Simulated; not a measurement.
# Ce2Hg2, PBE with spin-orbit coupling: a self-consistent calculation at fixed positions

Program: an electronic-structure code (development build), plane waves with its own PAW datasets. The cell is strained, with displaced atoms. It was generated, and needn't be a real material.

## Input

Lengths are in Å, energies in eV and positions fractional. Keys for the starting density, mixing and convergence are left out.

```yaml
crystal:
  lattice:
    - [7.474296, 0.080315, 0.089777]
    - [0.040158, 3.75392, -0.021055]
    - [0.044888, -0.021055, 3.791597]
  atoms:
    - { symbol: Ce, position: [0.996498, 0.951331, 0.061402] }
    - { symbol: Ce, position: [0.504358, 0.958959, 0.02982] }
    - { symbol: Hg, position: [0.273161, 0.53381, 0.532379] }
    - { symbol: Hg, position: [0.738962, 0.518921, 0.49339] }
kpoints:
  mp_grid: { grid: [3, 5, 5], shift: [0.5, 0.5, 0.5] }
magnetization:
  noncollinear: true
  spin_orbit: true
scf:
  occupations: { method: fermi_dirac }
hamiltonian:
  pseudopotentials: { kind: paw_fr }
  xc: pbe
basis:
  ecutwfc: 420
```

## Result

- Free energy: -40872.4098 eV per cell, -10218.1025 eV per atom (its zero depends on the PAW datasets)
- Energy extrapolated to zero smearing: -40872.1474 eV per cell
- Valence electrons: 64
- k-points at the start of the run: 38
- Spin: spinor wavefunctions, with every site's spin moment under 0.01 μB

Electrons near each atom are the smooth valence density's integral over a sphere (radii in Å: Ce 1.40, Hg 1.40). The spheres may overlap, only waves up to 11 Å⁻¹ are summed, and the values aren't ionic charges.

| Atom | Electrons |
|---|---|
| Ce 1 | 9.33 |
| Ce 2 | 9.38 |
| Hg 3 | 18.73 |
| Hg 4 | 18.76 |

Long-wave Fourier components of the smooth valence density, as its integral over the cell times exp(-iG·r), in electrons:

| h k l | d, Å | Re | Im |
|---|---|---|---|
| 1 0 0 | 7.471 | -3.95 | 0.65 |
| 0 0 1 | 3.791 | -17.1 | -1.23 |
| 0 1 0 | 3.753 | -16.9 | 8.38 |
| 2 0 0 | 3.736 | -16.1 | 2.12 |
| 1 0 1 | 3.414 | 6.00 | -1.54 |
| 1 1 0 | 3.383 | 3.96 | -0.35 |
| 1 0 -1 | 3.348 | -0.82 | 1.27 |
| 1 -1 0 | 3.325 | 1.62 | 0.23 |
| 2 0 1 | 2.693 | 28.1 | -5.47 |
| 0 1 -1 | 2.683 | 28.4 | 2.03 |
| 2 1 0 | 2.677 | 28.0 | -3.19 |
| 0 1 1 | 2.652 | 28.4 | -5.38 |
| 2 0 -1 | 2.629 | 28.6 | 2.05 |
| 2 -1 0 | 2.619 | 28.2 | -0.05 |

A later search on this cell and these settings reached a state 15 meV per atom lower, so the state above isn't the ground state. An open f shell has many self-consistent states, and a run often ends in a higher one.
